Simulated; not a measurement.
# V2Rb2Br6, PBE: a self-consistent calculation at fixed positions

Program: an electronic-structure code (development build), plane waves with its own PAW datasets. The cell is disordered. It was generated, and needn't be a real material.

## Input

Lengths are in Å, energies in eV and positions fractional. Keys for the starting density, mixing and convergence are left out.

```yaml
crystal:
  lattice:
    - [6.860452, 0.09905, -0.264902]
    - [-0.030149, 6.802766, 1.442615]
    - [0.313339, 0.713856, 6.566659]
  atoms:
    - { symbol: V, position: [0.560445, 0.472811, 0.055737] }
    - { symbol: V, position: [0.299957, 0.277396, 0.458718] }
    - { symbol: Rb, position: [0.825896, 0.531134, 0.573321] }
    - { symbol: Rb, position: [0.665884, 0.993989, 0.979847] }
    - { symbol: Br, position: [0.020989, 0.949319, 0.641555] }
    - { symbol: Br, position: [0.42639, 0.827105, 0.450444] }
    - { symbol: Br, position: [0.118848, 0.960161, 0.184191] }
    - { symbol: Br, position: [0.695439, 0.125041, 0.428268] }
    - { symbol: Br, position: [0.967741, 0.368665, 0.167698] }
    - { symbol: Br, position: [0.229416, 0.311396, 0.882528] }
kpoints:
  mp_grid: { grid: [3, 3, 3], shift: [0.0, 0.5, 0.5] }
magnetization:
  spin_polarized: false
scf:
  occupations: { method: fermi_dirac }
  lower_state_search: "off"
hamiltonian:
  pseudopotentials: { kind: paw }
  xc: pbe
basis:
  ecutwfc: 420
```

## Result

- Free energy: -29055.1119 eV per cell, -2905.5112 eV per atom (its zero depends on the PAW datasets)
- Energy extrapolated to zero smearing: -29054.7941 eV per cell
- Valence electrons: 86
- k-points at the start of the run: 14
- Spin: not polarised

Electrons near each atom are the smooth valence density's integral over a sphere (radii in Å: V 1.40, Rb 1.40, Br 1.40). The spheres may overlap, only waves up to 11 Å⁻¹ are summed, and the values aren't ionic charges.

| Atom | Electrons |
|---|---|
| V 1 | 11.56 |
| V 2 | 11.48 |
| Rb 3 | 7.47 |
| Rb 4 | 7.47 |
| Br 5 | 6.08 |
| Br 6 | 6.04 |
| Br 7 | 6.10 |
| Br 8 | 6.09 |
| Br 9 | 6.11 |
| Br 10 | 6.06 |

Long-wave Fourier components of the smooth valence density, as its integral over the cell times exp(-iG·r), in electrons:

| h k l | d, Å | Re | Im |
|---|---|---|---|
| 1 0 0 | 6.866 | -5.14 | -0.42 |
| 0 1 0 | 6.608 | -1.17 | -16.8 |
| 0 0 1 | 6.284 | -4.49 | -8.99 |
| 0 1 1 | 5.486 | -10.3 | 1.17 |
| 1 -1 0 | 4.765 | 13.6 | -3.67 |
| 1 1 0 | 4.757 | -2.10 | -1.59 |
| 1 0 1 | 4.660 | -6.09 | 11.4 |
| 1 0 -1 | 4.611 | -3.25 | 3.51 |
| 1 1 1 | 4.303 | 6.21 | -4.27 |
| 1 -1 -1 | 4.269 | 3.69 | 1.71 |
| 0 1 -1 | 3.977 | -1.13 | 0.18 |
| 1 -1 1 | 3.453 | 2.64 | 5.60 |
| 2 0 0 | 3.433 | -2.71 | -4.52 |
| 1 1 -1 | 3.430 | 13.8 | 4.63 |

This state isn't known to be the ground state.
